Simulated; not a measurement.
# Ge2Au2Dy2, PBE: a self-consistent calculation at fixed positions

Program: an electronic-structure code (development build), plane waves with its own PAW datasets. The cell matches entry 1510120 of the Crystallography Open Database, at 1.011 times its volume per atom.

## Input

Lengths are in Å, energies in eV and positions fractional. Keys for the starting density, mixing and convergence are left out.

```yaml
crystal:
  lattice:
    - [4.426671, 0.0, 0.0]
    - [-2.213335, 3.833611, 0.0]
    - [0.0, 0.0, 7.312888]
  atoms:
    - { symbol: Ge, position: [0.3333, 0.6667, 0.48] }
    - { symbol: Ge, position: [0.6666, 0.3333, 0.98] }
    - { symbol: Au, position: [0.3333, 0.6667, 0.046] }
    - { symbol: Au, position: [0.6666, 0.3333, 0.546] }
    - { symbol: Dy, position: [0.0, 0.0, 0.0] }
    - { symbol: Dy, position: [0.0, 0.0, 0.5] }
kpoints:
  mp_grid: { grid: [5, 5, 3], shift: [0.0, 0.0, 0.0] }
magnetization:
  spin_polarized: false
scf:
  occupations: { method: fermi_dirac }
  lower_state_search: "off"
hamiltonian:
  pseudopotentials: { kind: paw }
  xc: pbe
basis:
  ecutwfc: 420
```

## Result

- Free energy: -56088.7788 eV per cell, -9348.1298 eV per atom (its zero depends on the PAW datasets)
- Energy extrapolated to zero smearing: -56088.1158 eV per cell
- Valence electrons: 106
- k-points at the start of the run: 24
- Spin: not polarised

Electrons near each atom are the smooth valence density's integral over a sphere (radii in Å: Ge 1.40, Au 1.40, Dy 1.40). The spheres may overlap, only waves up to 11 Å⁻¹ are summed, and the values aren't ionic charges.

| Atom | Electrons |
|---|---|
| Ge 1 | 13.36 |
| Ge 2 | 13.36 |
| Au 3 | 18.30 |
| Au 4 | 18.30 |
| Dy 5 | 18.57 |
| Dy 6 | 18.57 |

Long-wave Fourier components of the smooth valence density, as its integral over the cell times exp(-iG·r), in electrons:

| h k l | d, Å | Re | Im |
|---|---|---|---|
| 0 1 0 | 3.834 | 4.37 | 0.00 |
| 1 -1 0 | 3.834 | 4.36 | -0.01 |
| 1 0 0 | 3.834 | 4.36 | -0.01 |
| 0 0 2 | 3.656 | 72.6 | -9.49 |
| 0 1 1 | 3.395 | 8.59 | 3.68 |
| 0 1 -1 | 3.395 | -8.59 | 3.68 |
| 1 -1 1 | 3.395 | 8.59 | 3.68 |
| 1 -1 -1 | 3.395 | -8.59 | 3.67 |
| 1 0 1 | 3.395 | -8.59 | -3.68 |
| 1 0 -1 | 3.395 | 8.59 | -3.67 |
| 0 1 2 | 2.646 | 6.01 | 3.37 |
| 0 1 -2 | 2.646 | 6.01 | -3.37 |
| 1 0 2 | 2.646 | 6.00 | 3.37 |
| 1 0 -2 | 2.646 | 6.00 | -3.38 |

This state isn't known to be the ground state.
